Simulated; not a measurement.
# Sn4Ni4Sc4, PBE: a self-consistent calculation at fixed positions

Program: an electronic-structure code (development build), plane waves with its own PAW datasets. The cell matches entry 1522179 of the Crystallography Open Database, at 0.993 times its volume per atom.

## Input

Lengths are in Å, energies in eV and positions fractional. Keys for the starting density, mixing and convergence are left out.

```yaml
crystal:
  lattice:
    - [6.610364, 0.0, 0.0]
    - [0.0, 4.323427, 0.0]
    - [0.0, 0.0, 7.519351]
  atoms:
    - { symbol: Sn, position: [0.2161, 0.25, 0.592] }
    - { symbol: Sn, position: [0.2839, 0.75, 0.092] }
    - { symbol: Sn, position: [0.7161, 0.25, 0.908] }
    - { symbol: Sn, position: [0.7839, 0.75, 0.408] }
    - { symbol: Ni, position: [0.802, 0.25, 0.569] }
    - { symbol: Ni, position: [0.698, 0.75, 0.069] }
    - { symbol: Ni, position: [0.302, 0.25, 0.931] }
    - { symbol: Ni, position: [0.198, 0.75, 0.431] }
    - { symbol: Sc, position: [0.538, 0.25, 0.285] }
    - { symbol: Sc, position: [0.962, 0.75, 0.785] }
    - { symbol: Sc, position: [0.038, 0.25, 0.215] }
    - { symbol: Sc, position: [0.462, 0.75, 0.715] }
kpoints:
  mp_grid: { grid: [3, 4, 3], shift: [0.0, 0.5, 0.0] }
magnetization:
  spin_polarized: false
scf:
  occupations: { method: fermi_dirac }
  lower_state_search: "off"
hamiltonian:
  pseudopotentials: { kind: paw }
  xc: pbe
basis:
  ecutwfc: 420
```

## Result

- Free energy: -56005.9813 eV per cell, -4667.1651 eV per atom (its zero depends on the PAW datasets)
- Energy extrapolated to zero smearing: -56005.8862 eV per cell
- Valence electrons: 172
- k-points at the start of the run: 8
- Spin: not polarised

Electrons near each atom are the smooth valence density's integral over a sphere (radii in Å: Sn 1.40, Ni 1.38, Sc 1.40). The spheres may overlap, only waves up to 11 Å⁻¹ are summed, and the values aren't ionic charges.

| Atom | Electrons |
|---|---|
| Sn 1 | 12.59 |
| Sn 2 | 12.59 |
| Sn 3 | 12.59 |
| Sn 4 | 12.59 |
| Ni 5 | 17.80 |
| Ni 6 | 17.80 |
| Ni 7 | 17.80 |
| Ni 8 | 17.80 |
| Sc 9 | 9.55 |
| Sc 10 | 9.55 |
| Sc 11 | 9.55 |
| Sc 12 | 9.55 |

Long-wave Fourier components of the smooth valence density, as its integral over the cell times exp(-iG·r), in electrons:

| h k l | d, Å | Re | Im |
|---|---|---|---|
| 1 0 1 | 4.965 | -19.4 | 0.00 |
| 1 0 -1 | 4.965 | -19.4 | 0.00 |
| 0 0 2 | 3.760 | 27.4 | 0.00 |
| 0 1 1 | 3.748 | 17.2 | 0.00 |
| 0 1 -1 | 3.748 | -17.2 | 0.00 |
| 2 0 0 | 3.305 | -53.5 | 0.00 |
| 1 0 2 | 3.268 | 6.78 | 0.00 |
| 1 0 -2 | 3.268 | -6.78 | 0.00 |
| 1 1 1 | 3.260 | -21.5 | 0.00 |
| 1 1 -1 | 3.260 | -21.5 | 0.00 |
| 1 -1 1 | 3.260 | 21.5 | 0.00 |
| 1 -1 -1 | 3.260 | 21.5 | 0.00 |
| 2 0 1 | 3.026 | -18.0 | 0.00 |
| 2 0 -1 | 3.026 | 18.0 | 0.00 |

This state isn't known to be the ground state.
